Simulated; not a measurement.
# Ta4As4Na4, r2SCAN with spin-orbit coupling: a self-consistent calculation at fixed positions

Program: an electronic-structure code (development build), plane waves with its own PAW datasets. The cell is a known structure type with other elements put in, at an estimated volume. It was generated, and needn't be a real material.

## Input

Lengths are in Å, energies in eV and positions fractional. Keys for the starting density, mixing and convergence are left out.

```yaml
crystal:
  lattice:
    - [7.271565, 0.0, 0.0]
    - [0.0, 4.291336, 0.0]
    - [0.0, 0.0, 7.720758]
  atoms:
    - { symbol: Ta, position: [0.3498, 0.75, 0.0745] }
    - { symbol: Ta, position: [0.1502, 0.25, 0.5745] }
    - { symbol: Ta, position: [0.8498, 0.75, 0.4255] }
    - { symbol: Ta, position: [0.6502, 0.25, 0.9255] }
    - { symbol: As, position: [0.7209, 0.75, 0.1092] }
    - { symbol: As, position: [0.7791, 0.25, 0.6092] }
    - { symbol: As, position: [0.2209, 0.75, 0.3908] }
    - { symbol: As, position: [0.2791, 0.25, 0.8908] }
    - { symbol: Na, position: [0.4839, 0.75, 0.6732] }
    - { symbol: Na, position: [0.0161, 0.25, 0.1732] }
    - { symbol: Na, position: [0.9839, 0.75, 0.8268] }
    - { symbol: Na, position: [0.5161, 0.25, 0.3268] }
kpoints:
  mp_grid: { grid: [3, 4, 3], shift: [0.0, 0.0, 0.0] }
magnetization:
  noncollinear: true
  spin_orbit: true
scf:
  occupations: { method: fermi_dirac, width: 0.0224 }
hamiltonian:
  pseudopotentials: { kind: paw_fr }
  xc: r2scan
basis:
  ecutwfc: 500
```

## Result

- Free energy: -65082.0218 eV per cell, -5423.5018 eV per atom (its zero depends on the PAW datasets)
- Energy extrapolated to zero smearing: -65082.0130 eV per cell
- Valence electrons: 148
- k-points at the start of the run: 12
- Spin: spinor wavefunctions, with every site's spin moment under 0.01 μB

Electrons near each atom are the smooth valence density's integral over a sphere (radii in Å: Ta 1.40, As 1.40, Na 1.40). The spheres may overlap, only waves up to 11 Å⁻¹ are summed, and the values aren't ionic charges.

| Atom | Electrons |
|---|---|
| Ta 1 | 11.14 |
| Ta 2 | 11.14 |
| Ta 3 | 11.14 |
| Ta 4 | 11.14 |
| As 5 | 14.39 |
| As 6 | 14.39 |
| As 7 | 14.39 |
| As 8 | 14.39 |
| Na 9 | 8.42 |
| Na 10 | 8.42 |
| Na 11 | 8.42 |
| Na 12 | 8.42 |

Long-wave Fourier components of the smooth valence density, as its integral over the cell times exp(-iG·r), in electrons:

| h k l | d, Å | Re | Im |
|---|---|---|---|
| 1 0 1 | 5.293 | -14.2 | 0.00 |
| 1 0 -1 | 5.293 | -14.2 | 0.00 |
| 0 0 2 | 3.860 | 12.6 | 0.00 |
| 0 1 1 | 3.751 | 18.2 | 0.00 |
| 0 1 -1 | 3.751 | -18.2 | 0.00 |
| 2 0 0 | 3.636 | -23.9 | 0.00 |
| 1 0 2 | 3.410 | 20.4 | 0.00 |
| 1 0 -2 | 3.410 | -20.4 | 0.00 |
| 1 1 1 | 3.333 | -12.9 | 0.00 |
| 1 1 -1 | 3.333 | -12.9 | 0.00 |
| 1 -1 1 | 3.333 | 12.9 | 0.00 |
| 1 -1 -1 | 3.333 | 12.9 | 0.00 |
| 2 0 1 | 3.289 | -2.12 | 0.00 |
| 2 0 -1 | 3.289 | 2.12 | 0.00 |

A later search on this cell and these settings reached a lower state, so the state above isn't the ground state.
